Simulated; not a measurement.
# Te2Sm2, PBE: a self-consistent calculation at fixed positions

Program: an electronic-structure code (development build), plane waves with its own PAW datasets. The cell matches entry 1541182 of the Crystallography Open Database, at 1.028 times its volume per atom.

## Input

Lengths are in Å, energies in eV and positions fractional. Keys for the starting density, mixing and convergence are left out.

```yaml
crystal:
  lattice:
    - [3.32604732, 3.32604732, 6.65209464]
    - [-3.32604732, 3.32604732, 0.0]
    - [3.32604732, 3.32604732, 0.0]
  atoms:
    - { symbol: Te, position: [0.0, 0.5, 0.5] }
    - { symbol: Te, position: [0.5, 0.0, 0.5] }
    - { symbol: Sm, position: [0.0, 0.0, 0.0] }
    - { symbol: Sm, position: [0.5, 0.5, 0.0] }
kpoints:
  mp_grid: { grid: [3, 4, 5], shift: [0.0, 0.0, 0.0] }
magnetization:
  spin_polarized: true
scf:
  occupations: { method: fermi_dirac, width: 0.1145 }
hamiltonian:
  pseudopotentials: { kind: paw }
  xc: pbe
basis:
  ecutwfc: 420
```

## Result

- Free energy: -30455.8319 eV per cell, -7613.9580 eV per atom (its zero depends on the PAW datasets)
- Energy extrapolated to zero smearing: -30455.5076 eV per cell
- Valence electrons: 64
- k-points at the start of the run: 24
- Spin: collinear
- Total spin moment of the cell: about 11.9 μB

Electrons near each atom are the smooth valence density's integral over a sphere (radii in Å: Te 1.40, Sm 1.40). The spheres may overlap, only waves up to 11 Å⁻¹ are summed, and the values aren't ionic charges. The spin moments are the program's own, from other spheres that don't overlap.

| Atom | Electrons | Spin moment, μB |
|---|---|---|
| Te 1 | 14.20 | -0.06 |
| Te 2 | 14.20 | -0.06 |
| Sm 3 | 13.70 | 5.81 |
| Sm 4 | 13.70 | 5.81 |

Long-wave Fourier components of the smooth valence density, as its integral over the cell times exp(-iG·r), in electrons:

| h k l | d, Å | Re | Im |
|---|---|---|---|
| 0 0 1 | 3.841 | -1.43 | 0.00 |
| 1 1 0 | 3.841 | -1.43 | 0.00 |
| 1 -1 0 | 3.841 | -1.43 | 0.00 |
| 2 0 1 | 3.841 | -1.43 | 0.00 |
| 1 1 1 | 3.326 | 39.7 | 0.00 |
| 1 -1 1 | 3.326 | 39.7 | 0.00 |
| 2 0 0 | 3.326 | 39.7 | 0.00 |
| 0 2 0 | 2.352 | 28.0 | 0.00 |
| 1 1 -1 | 2.352 | 28.0 | 0.00 |
| 1 -1 -1 | 2.352 | 28.0 | 0.00 |
| 2 0 2 | 2.352 | 28.0 | 0.00 |
| 3 1 1 | 2.352 | 28.0 | 0.00 |
| 3 -1 1 | 2.352 | 28.0 | 0.00 |
| 0 2 1 | 2.006 | -1.25 | 0.00 |

This state isn't known to be the ground state. An open f shell has many self-consistent states, and a run often ends in a higher one.
